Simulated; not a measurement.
# Dy4Pt4Si4B, PBE: a self-consistent calculation at fixed positions

Program: an electronic-structure code (development build), plane waves with its own PAW datasets. The cell is a crystal's, with a point defect. It was generated, and needn't be a real material.

## Input

Lengths are in Å, energies in eV and positions fractional. Keys for the starting density, mixing and convergence are left out.

```yaml
crystal:
  lattice:
    - [6.983987, 0.13014, -0.067546]
    - [0.079624, 4.321767, 0.021318]
    - [-0.072125, 0.037205, 7.357322]
  atoms:
    - { symbol: Dy, position: [0.013654, 0.267811, 0.70295] }
    - { symbol: Dy, position: [0.486212, 0.732052, 0.198374] }
    - { symbol: Dy, position: [0.500621, 0.253227, 0.802709] }
    - { symbol: Dy, position: [0.011763, 0.750454, 0.303511] }
    - { symbol: Pt, position: [0.186144, 0.246075, 0.075494] }
    - { symbol: Pt, position: [0.315648, 0.740422, 0.574962] }
    - { symbol: Pt, position: [0.684632, 0.24008, 0.410251] }
    - { symbol: Pt, position: [0.813776, 0.7517, 0.915361] }
    - { symbol: Si, position: [0.315803, 0.236912, 0.416496] }
    - { symbol: Si, position: [0.197549, 0.765016, 0.923453] }
    - { symbol: Si, position: [0.806728, 0.272577, 0.061373] }
    - { symbol: Si, position: [0.688581, 0.755982, 0.573517] }
    - { symbol: B, position: [0.510638, 0.998305, 0.530962] }
kpoints:
  mp_grid: { grid: [3, 4, 3], shift: [0.5, 0.0, 0.5] }
magnetization:
  spin_polarized: false
scf:
  occupations: { method: gaussian, width: 0.2065 }
  lower_state_search: "off"
hamiltonian:
  pseudopotentials: { kind: paw }
  xc: pbe
basis:
  ecutwfc: 420
```

## Result

- Free energy: -95206.1658 eV per cell, -7323.5512 eV per atom (its zero depends on the PAW datasets)
- Energy extrapolated to zero smearing: -95204.9978 eV per cell
- Valence electrons: 171
- k-points at the start of the run: 19
- Spin: not polarised

Electrons near each atom are the smooth valence density's integral over a sphere (radii in Å: Dy 1.40, Pt 1.40, Si 1.40, B 1.15). The spheres may overlap, only waves up to 11 Å⁻¹ are summed, and the values aren't ionic charges.

| Atom | Electrons |
|---|---|
| Dy 1 | 18.00 |
| Dy 2 | 18.05 |
| Dy 3 | 18.12 |
| Dy 4 | 17.99 |
| Pt 5 | 17.22 |
| Pt 6 | 17.57 |
| Pt 7 | 17.47 |
| Pt 8 | 17.20 |
| Si 9 | 4.03 |
| Si 10 | 3.64 |
| Si 11 | 3.64 |
| Si 12 | 4.29 |
| B 13 | 4.66 |

Long-wave Fourier components of the smooth valence density, as its integral over the cell times exp(-iG·r), in electrons:

| h k l | d, Å | Re | Im |
|---|---|---|---|
| 0 0 1 | 7.356 | -1.72 | 0.32 |
| 1 0 0 | 6.979 | -3.33 | -4.16 |
| 1 0 -1 | 5.114 | 6.58 | -0.17 |
| 1 0 1 | 5.014 | 4.05 | 1.05 |
| 0 1 0 | 4.319 | -0.93 | 0.06 |
| 0 1 1 | 3.742 | 24.8 | -2.46 |
| 1 1 0 | 3.736 | -0.55 | 1.42 |
| 0 1 -1 | 3.708 | -28.5 | -1.13 |
| 0 0 2 | 3.678 | -13.7 | 2.73 |
| 1 -1 0 | 3.613 | -2.45 | 1.01 |
| 2 0 0 | 3.490 | 18.7 | -2.28 |
| 1 1 -1 | 3.333 | -30.2 | 5.05 |
| 1 1 1 | 3.329 | -29.9 | -9.13 |
| 1 0 -2 | 3.281 | 31.5 | -0.90 |

This state isn't known to be the ground state.
